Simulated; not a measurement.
# Pb4Co3O8Cl, revPBE: a self-consistent calculation at fixed positions

Program: an electronic-structure code (development build), plane waves with its own PAW datasets. The cell is a known structure type with other elements put in, at an estimated volume. It was generated, and needn't be a real material.

## Input

Lengths are in Å, energies in eV and positions fractional. Keys for the starting density, mixing and convergence are left out.

```yaml
crystal:
  lattice:
    - [3.93189475, 0.0, 0.0]
    - [0.0, 3.93189475, 0.0]
    - [0.0, 0.0, 15.35645623]
  atoms:
    - { symbol: Pb, position: [0.0, 0.0, 0.0] }
    - { symbol: Pb, position: [0.0, 0.0, 0.237] }
    - { symbol: Pb, position: [0.0, 0.0, 0.501] }
    - { symbol: Pb, position: [0.0, 0.0, 0.745] }
    - { symbol: Co, position: [0.5, 0.5, 0.363] }
    - { symbol: Co, position: [0.5, 0.5, 0.619] }
    - { symbol: Co, position: [0.5, 0.5, 0.87] }
    - { symbol: O, position: [0.5, 0.0, 0.339] }
    - { symbol: O, position: [0.0, 0.5, 0.339] }
    - { symbol: O, position: [0.5, 0.5, 0.478] }
    - { symbol: O, position: [0.5, 0.0, 0.607] }
    - { symbol: O, position: [0.0, 0.5, 0.607] }
    - { symbol: O, position: [0.5, 0.5, 0.747] }
    - { symbol: O, position: [0.5, 0.0, 0.915] }
    - { symbol: O, position: [0.0, 0.5, 0.915] }
    - { symbol: Cl, position: [0.5, 0.5, 0.121] }
kpoints:
  mp_grid: { grid: [5, 5, 2], shift: [0.0, 0.0, 0.0] }
magnetization:
  spin_polarized: false
scf:
  occupations: { method: gaussian, width: 0.0644 }
  lower_state_search: "off"
hamiltonian:
  pseudopotentials: { kind: paw }
  xc: revpbe
basis:
  ecutwfc: 420
```

## Result

- Free energy: -68683.4709 eV per cell, -4292.7169 eV per atom (its zero depends on the PAW datasets)
- Energy extrapolated to zero smearing: -68683.4519 eV per cell
- Valence electrons: 162
- k-points at the start of the run: 12
- Spin: not polarised

Electrons near each atom are the smooth valence density's integral over a sphere (radii in Å: Pb 1.40, Co 1.39, O 0.95, Cl 1.28). The spheres may overlap, only waves up to 11 Å⁻¹ are summed, and the values aren't ionic charges.

| Atom | Electrons |
|---|---|
| Pb 1 | 11.93 |
| Pb 2 | 11.81 |
| Pb 3 | 11.77 |
| Pb 4 | 11.70 |
| Co 5 | 17.24 |
| Co 6 | 17.10 |
| Co 7 | 16.75 |
| O 8 | 5.58 |
| O 9 | 5.58 |
| O 10 | 5.60 |
| O 11 | 5.61 |
| O 12 | 5.61 |
| O 13 | 5.59 |
| O 14 | 5.59 |
| O 15 | 5.59 |
| Cl 16 | 6.20 |

Long-wave Fourier components of the smooth valence density, as its integral over the cell times exp(-iG·r), in electrons:

| h k l | d, Å | Re | Im |
|---|---|---|---|
| 0 0 1 | 15.357 | -17.5 | 14.8 |
| 0 0 2 | 7.678 | 1.31 | 17.1 |
| 0 0 3 | 5.119 | 15.8 | 21.0 |
| 0 1 0 | 3.932 | -19.3 | 0.00 |
| 1 0 0 | 3.932 | -19.3 | 0.00 |
| 0 0 4 | 3.839 | -20.6 | -5.31 |
| 0 1 1 | 3.809 | 11.8 | -10.2 |
| 0 1 -1 | 3.809 | 11.8 | 10.2 |
| 1 0 1 | 3.809 | 11.8 | -10.2 |
| 1 0 -1 | 3.809 | 11.8 | 10.2 |
| 0 1 2 | 3.500 | 2.00 | -12.1 |
| 0 1 -2 | 3.500 | 2.00 | 12.1 |
| 1 0 2 | 3.500 | 2.00 | -12.1 |
| 1 0 -2 | 3.500 | 2.00 | 12.1 |

This state isn't known to be the ground state.
